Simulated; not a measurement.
# Se2NdRb, PBE: a self-consistent calculation at fixed positions

Program: an electronic-structure code (development build), plane waves with its own PAW datasets. The cell is strained, with displaced atoms. It was generated, and needn't be a real material.

## Input

Lengths are in Å, energies in eV and positions fractional. Keys for the starting density, mixing and convergence are left out.

```yaml
crystal:
  lattice:
    - [2.099277, 3.640647, 0.053745]
    - [-2.19753, 3.697373, 0.02921]
    - [0.077529, -2.358595, 7.845682]
  atoms:
    - { symbol: Se, position: [0.254977, 0.207335, 0.692523] }
    - { symbol: Se, position: [0.816117, 0.762583, 0.313608] }
    - { symbol: Nd, position: [0.542546, 0.497664, 0.506783] }
    - { symbol: Rb, position: [0.018614, 0.994878, 0.021894] }
kpoints:
  mp_grid: { grid: [5, 5, 3], shift: [0.5, 0.0, 0.5] }
magnetization:
  spin_polarized: true
scf:
  occupations: { method: fermi_dirac }
hamiltonian:
  pseudopotentials: { kind: paw }
  xc: pbe
basis:
  ecutwfc: 420
```

## Result

- Free energy: -21543.1633 eV per cell, -5385.7908 eV per atom (its zero depends on the PAW datasets)
- Energy extrapolated to zero smearing: -21543.1389 eV per cell
- Valence electrons: 55
- k-points at the start of the run: 38
- Spin: collinear
- Total spin moment of the cell: about 3.0 μB

Electrons near each atom are the smooth valence density's integral over a sphere (radii in Å: Se 1.40, Nd 1.40, Rb 1.40). The spheres may overlap, only waves up to 11 Å⁻¹ are summed, and the values aren't ionic charges. The spin moments are the program's own, from other spheres that don't overlap.

| Atom | Electrons | Spin moment, μB |
|---|---|---|
| Se 1 | 15.15 | -0.06 |
| Se 2 | 15.15 | -0.05 |
| Nd 3 | 11.53 | 3.05 |
| Rb 4 | 7.47 | 0.00 |

Long-wave Fourier components of the smooth valence density, as its integral over the cell times exp(-iG·r), in electrons:

| h k l | d, Å | Re | Im |
|---|---|---|---|
| 0 0 1 | 7.871 | -15.7 | -0.33 |
| 0 0 2 | 3.936 | -4.57 | -1.52 |
| 0 1 0 | 3.705 | 1.34 | 0.47 |
| 1 0 0 | 3.632 | 1.97 | 0.49 |
| 1 1 -1 | 3.611 | -2.32 | 1.89 |
| 0 1 -1 | 3.573 | -10.7 | -1.40 |
| 1 1 0 | 3.525 | -9.78 | 0.50 |
| 1 0 -1 | 3.478 | -10.6 | 3.15 |
| 0 1 1 | 3.167 | 30.7 | 0.80 |
| 1 0 1 | 3.143 | 29.3 | -7.78 |
| 1 1 -2 | 3.084 | 31.5 | -2.19 |
| 0 1 -2 | 2.935 | 9.34 | 2.17 |
| 1 1 1 | 2.929 | 12.3 | -1.16 |
| 1 0 -2 | 2.865 | 8.99 | -0.36 |

This state isn't known to be the ground state. An open f shell has many self-consistent states, and a run often ends in a higher one.
